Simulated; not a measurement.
# Mn3Rh3CdAs2, PBE: a self-consistent calculation at fixed positions

Program: an electronic-structure code (development build), plane waves with its own PAW datasets. The cell is a crystal's, with a point defect. It was generated, and needn't be a real material.

## Input

Lengths are in Å, energies in eV and positions fractional. Keys for the starting density, mixing and convergence are left out.

```yaml
crystal:
  lattice:
    - [6.133525, 0.145365, 0.141086]
    - [-2.940873, 5.411993, -0.114036]
    - [0.080838, -0.028775, 3.70316]
  atoms:
    - { symbol: Mn, position: [0.579035, 0.016806, 0.451103] }
    - { symbol: Mn, position: [0.405102, 0.395554, 0.45392] }
    - { symbol: Mn, position: [0.046321, 0.593898, 0.496332] }
    - { symbol: Rh, position: [0.261258, 0.986619, 0.973013] }
    - { symbol: Rh, position: [0.718628, 0.764266, 0.998989] }
    - { symbol: Rh, position: [0.031257, 0.270722, 0.993246] }
    - { symbol: Cd, position: [0.03405, 0.020758, 0.514139] }
    - { symbol: As, position: [0.337812, 0.659901, 0.982019] }
    - { symbol: As, position: [0.692643, 0.350261, 0.967117] }
kpoints:
  mp_grid: { grid: [4, 4, 5], shift: [0.5, 0.0, 0.0] }
magnetization:
  spin_polarized: false
scf:
  occupations: { method: fermi_dirac }
  lower_state_search: "off"
hamiltonian:
  pseudopotentials: { kind: paw }
  xc: pbe
basis:
  ecutwfc: 420
```

## Result

- Free energy: -48866.8565 eV per cell, -5429.6507 eV per atom (its zero depends on the PAW datasets)
- Energy extrapolated to zero smearing: -48866.5857 eV per cell
- Valence electrons: 146
- k-points at the start of the run: 40
- Spin: not polarised

Electrons near each atom are the smooth valence density's integral over a sphere (radii in Å: Mn 1.40, Rh 1.40, Cd 1.40, As 1.40). The spheres may overlap, only waves up to 11 Å⁻¹ are summed, and the values aren't ionic charges.

| Atom | Electrons |
|---|---|
| Mn 1 | 14.48 |
| Mn 2 | 14.60 |
| Mn 3 | 14.55 |
| Rh 4 | 16.81 |
| Rh 5 | 16.68 |
| Rh 6 | 16.88 |
| Cd 7 | 19.79 |
| As 8 | 15.20 |
| As 9 | 14.45 |

Long-wave Fourier components of the smooth valence density, as its integral over the cell times exp(-iG·r), in electrons:

| h k l | d, Å | Re | Im |
|---|---|---|---|
| 0 1 0 | 5.480 | 8.37 | -2.61 |
| 1 0 0 | 5.457 | 6.20 | -10.7 |
| 1 -1 0 | 5.242 | 5.58 | 3.97 |
| 0 0 1 | 3.700 | 10.3 | 0.51 |
| 1 1 0 | 3.204 | 6.54 | -5.84 |
| 1 0 1 | 3.109 | -6.38 | 10.7 |
| 1 -1 1 | 3.092 | -1.54 | 4.70 |
| 0 1 -1 | 3.091 | -6.81 | 4.08 |
| 1 -2 0 | 3.074 | 13.0 | -3.46 |
| 2 -1 0 | 3.062 | 7.14 | 1.85 |
| 0 1 1 | 3.042 | -8.65 | 5.14 |
| 1 0 -1 | 3.018 | -8.07 | 0.12 |
| 1 -1 -1 | 2.958 | -7.65 | 5.45 |
| 0 2 0 | 2.740 | 11.5 | 1.51 |

This state isn't known to be the ground state.
